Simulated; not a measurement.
# Ba4Ni2Au4, PBE: a self-consistent calculation at fixed positions

Program: an electronic-structure code (development build), plane waves with its own PAW datasets. The cell is a known structure type with other elements put in, then strained and with its atoms displaced. It was generated, and needn't be a real material.

## Input

Lengths are in Å, energies in eV and positions fractional. Keys for the starting density, mixing and convergence are left out.

```yaml
crystal:
  lattice:
    - [4.579115, -0.000674, -0.065596]
    - [2.290835, -8.292937, 0.181198]
    - [0.115025, 0.198018, -7.615145]
  atoms:
    - { symbol: Ba, position: [0.308672, 0.403097, 0.393145] }
    - { symbol: Ba, position: [0.67795, 0.580155, 0.906803] }
    - { symbol: Ba, position: [0.46524, 0.070895, 0.746389] }
    - { symbol: Ba, position: [0.503656, 0.938643, 0.235007] }
    - { symbol: Ni, position: [0.090865, 0.823646, 0.591247] }
    - { symbol: Ni, position: [0.899282, 0.179053, 0.083234] }
    - { symbol: Au, position: [0.06522, 0.880379, 0.916196] }
    - { symbol: Au, position: [0.938203, 0.108608, 0.427689] }
    - { symbol: Au, position: [0.354207, 0.342564, 0.996009] }
    - { symbol: Au, position: [0.700714, 0.667642, 0.51096] }
kpoints:
  mp_grid: { grid: [4, 2, 3], shift: [0.5, 0.0, 0.5] }
magnetization:
  spin_polarized: false
scf:
  occupations: { method: fermi_dirac }
  lower_state_search: "off"
hamiltonian:
  pseudopotentials: { kind: paw }
  xc: pbe
basis:
  ecutwfc: 420
```

## Result

- Free energy: -88078.0042 eV per cell, -8807.8004 eV per atom (its zero depends on the PAW datasets)
- Energy extrapolated to zero smearing: -88077.9076 eV per cell
- Valence electrons: 152
- k-points at the start of the run: 12
- Spin: not polarised

Electrons near each atom are the smooth valence density's integral over a sphere (radii in Å: Ba 1.40, Ni 1.38, Au 1.40). The spheres may overlap, only waves up to 11 Å⁻¹ are summed, and the values aren't ionic charges.

| Atom | Electrons |
|---|---|
| Ba 1 | 7.40 |
| Ba 2 | 7.40 |
| Ba 3 | 7.46 |
| Ba 4 | 7.45 |
| Ni 5 | 17.44 |
| Ni 6 | 17.35 |
| Au 7 | 17.92 |
| Au 8 | 17.91 |
| Au 9 | 17.93 |
| Au 10 | 17.86 |

Long-wave Fourier components of the smooth valence density, as its integral over the cell times exp(-iG·r), in electrons:

| h k l | d, Å | Re | Im |
|---|---|---|---|
| 0 1 0 | 8.284 | 24.6 | 0.18 |
| 0 0 1 | 7.605 | 0.88 | 2.98 |
| 0 1 -1 | 5.753 | 23.0 | -28.3 |
| 0 1 1 | 5.463 | -27.1 | -27.9 |
| 1 1 0 | 4.414 | 28.3 | 3.53 |
| 1 0 0 | 4.411 | 24.0 | 1.62 |
| 0 2 0 | 4.142 | -16.2 | 1.50 |
| 1 0 1 | 3.887 | 3.51 | -11.3 |
| 1 1 1 | 3.842 | -3.39 | 11.4 |
| 0 0 2 | 3.803 | 50.3 | 3.48 |
| 1 1 -1 | 3.794 | 13.8 | 9.90 |
| 1 0 -1 | 3.748 | -14.9 | -13.1 |
| 0 2 -1 | 3.719 | 12.8 | 23.7 |
| 0 2 1 | 3.561 | -12.3 | 19.9 |

This state isn't known to be the ground state.
